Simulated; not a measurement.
# F6FeSn, PBE +U: a self-consistent calculation at fixed positions

Program: an electronic-structure code (development build), plane waves with its own PAW datasets. The cell is strained, with displaced atoms. It was generated, and needn't be a real material.

## Input

Lengths are in Å, energies in eV and positions fractional. Keys for the starting density, mixing and convergence are left out.

```yaml
crystal:
  lattice:
    - [5.072787, 0.085811, 0.167439]
    - [-2.462079, 4.490397, -0.109843]
    - [-2.362685, 1.441363, 4.465526]
  atoms:
    - { symbol: F, position: [0.399786, 0.985349, 0.267919] }
    - { symbol: F, position: [0.994627, 0.176742, 0.255403] }
    - { symbol: F, position: [0.810814, 0.586861, 0.23702] }
    - { symbol: F, position: [0.575125, 0.009292, 0.728576] }
    - { symbol: F, position: [0.000535, 0.782005, 0.770375] }
    - { symbol: F, position: [0.197605, 0.429185, 0.748344] }
    - { symbol: Fe, position: [0.490067, 0.514707, 0.489451] }
    - { symbol: Sn, position: [0.995272, 0.986913, 0.992193] }
kpoints:
  mp_grid: { grid: [4, 4, 4], shift: [0.0, 0.5, 0.0] }
magnetization:
  spin_polarized: true
scf:
  occupations: { method: fermi_dirac }
hamiltonian:
  pseudopotentials: { kind: paw }
  xc: pbe
  hubbard:
    projectors: all-electron-ortho-atomic
    sites: [{ species: Fe, l: d, u_eff: 6.46 }]
basis:
  ecutwfc: 420
```

## Result

- Free energy: -15353.4352 eV per cell, -1919.1794 eV per atom (its zero depends on the PAW datasets)
- Energy extrapolated to zero smearing: -15353.4352 eV per cell
- Valence electrons: 72
- k-points at the start of the run: 32
- Spin: collinear
- Total spin moment of the cell: about 4.0 μB

Electrons near each atom are the smooth valence density's integral over a sphere (radii in Å: F 0.96, Fe 1.40, Sn 1.40). The spheres may overlap, only waves up to 11 Å⁻¹ are summed, and the values aren't ionic charges. The spin moments are the program's own, from other spheres that don't overlap.

| Atom | Electrons | Spin moment, μB |
|---|---|---|
| F 1 | 6.73 | 0.01 |
| F 2 | 6.70 | 0.01 |
| F 3 | 6.75 | 0.01 |
| F 4 | 6.69 | 0.01 |
| F 5 | 6.74 | 0.01 |
| F 6 | 6.70 | 0.01 |
| Fe 7 | 14.45 | 3.60 |
| Sn 8 | 13.03 | 0.00 |

Eigenvalues of the Hubbard occupation matrices (spin up; spin down):

- Fe 7 3d: 1.00 1.00 1.00 1.00 1.00; 0.01 0.01 0.03 0.05 1.00

Long-wave Fourier components of the smooth valence density, as its integral over the cell times exp(-iG·r), in electrons:

| h k l | d, Å | Re | Im |
|---|---|---|---|
| 0 0 1 | 4.550 | -3.27 | -0.42 |
| 1 0 0 | 4.328 | 3.46 | -1.27 |
| 0 1 0 | 4.318 | 2.76 | 3.29 |
| 1 -1 -1 | 4.077 | 4.75 | -1.65 |
| 1 -1 0 | 3.783 | 16.2 | 0.38 |
| 0 1 1 | 3.752 | 15.1 | 0.30 |
| 1 0 -1 | 3.662 | 18.1 | 1.17 |
| 1 0 1 | 2.786 | 24.4 | 1.73 |
| 0 1 -1 | 2.744 | 20.4 | 1.16 |
| 1 1 0 | 2.634 | 5.24 | 0.80 |
| 1 -1 -2 | 2.608 | 20.3 | -0.68 |
| 1 -2 -1 | 2.556 | 7.51 | 1.55 |
| 2 -1 -1 | 2.531 | 1.30 | -0.05 |
| 1 -1 1 | 2.382 | -6.57 | -4.79 |

This state isn't known to be the ground state.
